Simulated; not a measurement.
# YNb6Sn5, a composed functional: a self-consistent calculation at fixed positions

Program: an electronic-structure code (development build), plane waves with its own PAW datasets. The cell is a crystal's, with a point defect. It was generated, and needn't be a real material.

## Input

Lengths are in Å, energies in eV and positions fractional. Keys for the starting density, mixing and convergence are left out.

```yaml
crystal:
  lattice:
    - [2.935463, 5.09767, 0.013727]
    - [-2.762564, 4.997847, 0.070913]
    - [-0.094489, 0.080742, 9.207272]
  atoms:
    - { symbol: "Y", position: [0.983508, 0.001656, 0.500548] }
    - { symbol: Nb, position: [0.503237, 0.50675, 0.242736] }
    - { symbol: Nb, position: [0.490872, 0.001836, 0.244826] }
    - { symbol: Nb, position: [0.002395, 0.496901, 0.248298] }
    - { symbol: Nb, position: [0.999945, 0.498826, 0.748906] }
    - { symbol: Nb, position: [0.490641, 0.001368, 0.753738] }
    - { symbol: Nb, position: [0.492213, 0.511252, 0.747456] }
    - { symbol: Sn, position: [0.003862, 0.00282, 0.831912] }
    - { symbol: Sn, position: [0.675147, 0.655282, 0.999327] }
    - { symbol: Sn, position: [0.315661, 0.344399, 0.004466] }
    - { symbol: Sn, position: [0.669844, 0.656154, 0.495072] }
    - { symbol: Sn, position: [0.336279, 0.323074, 0.501392] }
kpoints:
  mp_grid: { grid: [4, 4, 2], shift: [0.0, 0.5, 0.5] }
magnetization:
  spin_polarized: false
scf:
  occupations: { method: fermi_dirac, width: 0.0479 }
  lower_state_search: "off"
hamiltonian:
  pseudopotentials: { kind: paw }
  xc: { exchange: { pbe: 0.65, rpbe: 0.35 }, correlation: lyp }
basis:
  ecutwfc: 420
```

## Result

- Free energy: -61281.8669 eV per cell, -5106.8222 eV per atom (its zero depends on the PAW datasets)
- Energy extrapolated to zero smearing: -61281.8459 eV per cell
- Valence electrons: 159
- k-points at the start of the run: 16
- Spin: not polarised

Electrons near each atom are the smooth valence density's integral over a sphere (radii in Å: Y 1.40, Nb 1.40, Sn 1.40). The spheres may overlap, only waves up to 11 Å⁻¹ are summed, and the values aren't ionic charges.

| Atom | Electrons |
|---|---|
| Y 1 | 8.84 |
| Nb 2 | 11.42 |
| Nb 3 | 11.48 |
| Nb 4 | 11.44 |
| Nb 5 | 11.50 |
| Nb 6 | 11.52 |
| Nb 7 | 11.47 |
| Sn 8 | 12.40 |
| Sn 9 | 12.59 |
| Sn 10 | 12.59 |
| Sn 11 | 12.61 |
| Sn 12 | 12.60 |

Long-wave Fourier components of the smooth valence density, as its integral over the cell times exp(-iG·r), in electrons:

| h k l | d, Å | Re | Im |
|---|---|---|---|
| 0 0 1 | 9.205 | -2.49 | 10.8 |
| 1 1 0 | 5.045 | -23.7 | -2.56 |
| 1 0 0 | 5.035 | -21.8 | -1.12 |
| 0 1 0 | 4.887 | -24.4 | -0.37 |
| 0 0 2 | 4.602 | -12.8 | 7.44 |
| 1 1 1 | 4.457 | -2.75 | 8.70 |
| 1 0 -1 | 4.435 | -2.24 | -10.8 |
| 1 0 1 | 4.400 | -0.61 | 8.03 |
| 1 1 -1 | 4.391 | -2.66 | -10.3 |
| 0 1 1 | 4.364 | -3.43 | 10.1 |
| 0 1 -1 | 4.270 | -2.99 | -8.69 |
| 1 1 2 | 3.430 | 0.00 | 8.80 |
| 1 0 -2 | 3.413 | 0.92 | -6.51 |
| 0 1 2 | 3.395 | -3.35 | 7.62 |

This state isn't known to be the ground state.
